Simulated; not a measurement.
# O6Bi2Cu2, PBEsol +U: a self-consistent calculation at fixed positions

Program: an electronic-structure code (development build), plane waves with its own PAW datasets. The cell is a known structure type with other elements put in, then strained and with its atoms displaced. It was generated, and needn't be a real material.

## Input

Lengths are in Å, energies in eV and positions fractional. Keys for the starting density, mixing and convergence are left out.

```yaml
crystal:
  lattice:
    - [5.431314, -0.106937, 0.01177]
    - [-2.808267, 4.719283, -0.092047]
    - [0.07295, -3.205299, 5.39304]
  atoms:
    - { symbol: O, position: [0.553721, 0.467306, 0.790859] }
    - { symbol: O, position: [0.315723, 0.85252, 0.812333] }
    - { symbol: O, position: [0.924225, 0.259992, 0.784426] }
    - { symbol: O, position: [0.496082, 0.543972, 0.219105] }
    - { symbol: O, position: [0.71581, 0.170024, 0.253155] }
    - { symbol: O, position: [0.076418, 0.759875, 0.213148] }
    - { symbol: Bi, position: [0.360613, 0.703222, 0.034739] }
    - { symbol: Bi, position: [0.713068, 0.347901, 0.984496] }
    - { symbol: Cu, position: [0.10541, 0.245752, 0.370543], spin: 1.0 }
    - { symbol: Cu, position: [0.881207, 0.713649, 0.608056], spin: 1.0 }
kpoints:
  mp_grid: { grid: [4, 5, 4], shift: [0.5, 0.0, 0.5] }
magnetization:
  spin_polarized: true
scf:
  occupations: { method: fermi_dirac }
  lower_state_search: "off"
hamiltonian:
  pseudopotentials: { kind: paw }
  xc: pbesol
  hubbard:
    projectors: all-electron-ortho-atomic
    sites:
      - { species: Cu, l: d, u_eff: 4.97 }
      - { species: O, l: p, u_eff: 6.34 }
total_charge: -2
basis:
  ecutwfc: 420
```

## Result

- Free energy: -40977.6529 eV per cell, -4097.7653 eV per atom (its zero depends on the PAW datasets)
- Energy extrapolated to zero smearing: -40977.6273 eV per cell
- Valence electrons: 106
- k-points at the start of the run: 40
- Spin: collinear, with every site's spin moment under 0.01 μB

Electrons near each atom are the smooth valence density's integral over a sphere (radii in Å: O 0.95, Bi 1.40, Cu 1.40). The spheres may overlap, only waves up to 11 Å⁻¹ are summed, and the values aren't ionic charges.

| Atom | Electrons |
|---|---|
| O 1 | 5.83 |
| O 2 | 5.85 |
| O 3 | 6.02 |
| O 4 | 5.79 |
| O 5 | 5.85 |
| O 6 | 6.00 |
| Bi 7 | 13.76 |
| Bi 8 | 14.15 |
| Cu 9 | 18.31 |
| Cu 10 | 18.16 |

Long-wave Fourier components of the smooth valence density, as its integral over the cell times exp(-iG·r), in electrons:

| h k l | d, Å | Re | Im |
|---|---|---|---|
| 0 0 1 | 5.333 | 4.65 | -3.56 |
| 1 -1 0 | 4.548 | 0.25 | -1.85 |
| 0 1 -1 | 4.519 | 7.20 | 4.86 |
| 1 0 0 | 4.414 | 11.7 | 5.16 |
| 1 -1 1 | 4.138 | -8.01 | -0.64 |
| 1 0 -1 | 4.022 | -13.9 | -0.12 |
| 0 1 0 | 3.965 | -16.3 | 0.94 |
| 0 1 -2 | 3.091 | -39.4 | 0.55 |
| 1 -1 -1 | 3.034 | -38.4 | 4.37 |
| 1 0 1 | 2.999 | -35.9 | -2.43 |
| 1 -2 1 | 2.744 | 29.9 | -1.45 |
| 2 -1 0 | 2.714 | 26.7 | -3.77 |
| 1 -1 2 | 2.684 | -23.6 | -2.70 |
| 0 0 2 | 2.667 | -7.15 | 2.16 |

This state isn't known to be the ground state.
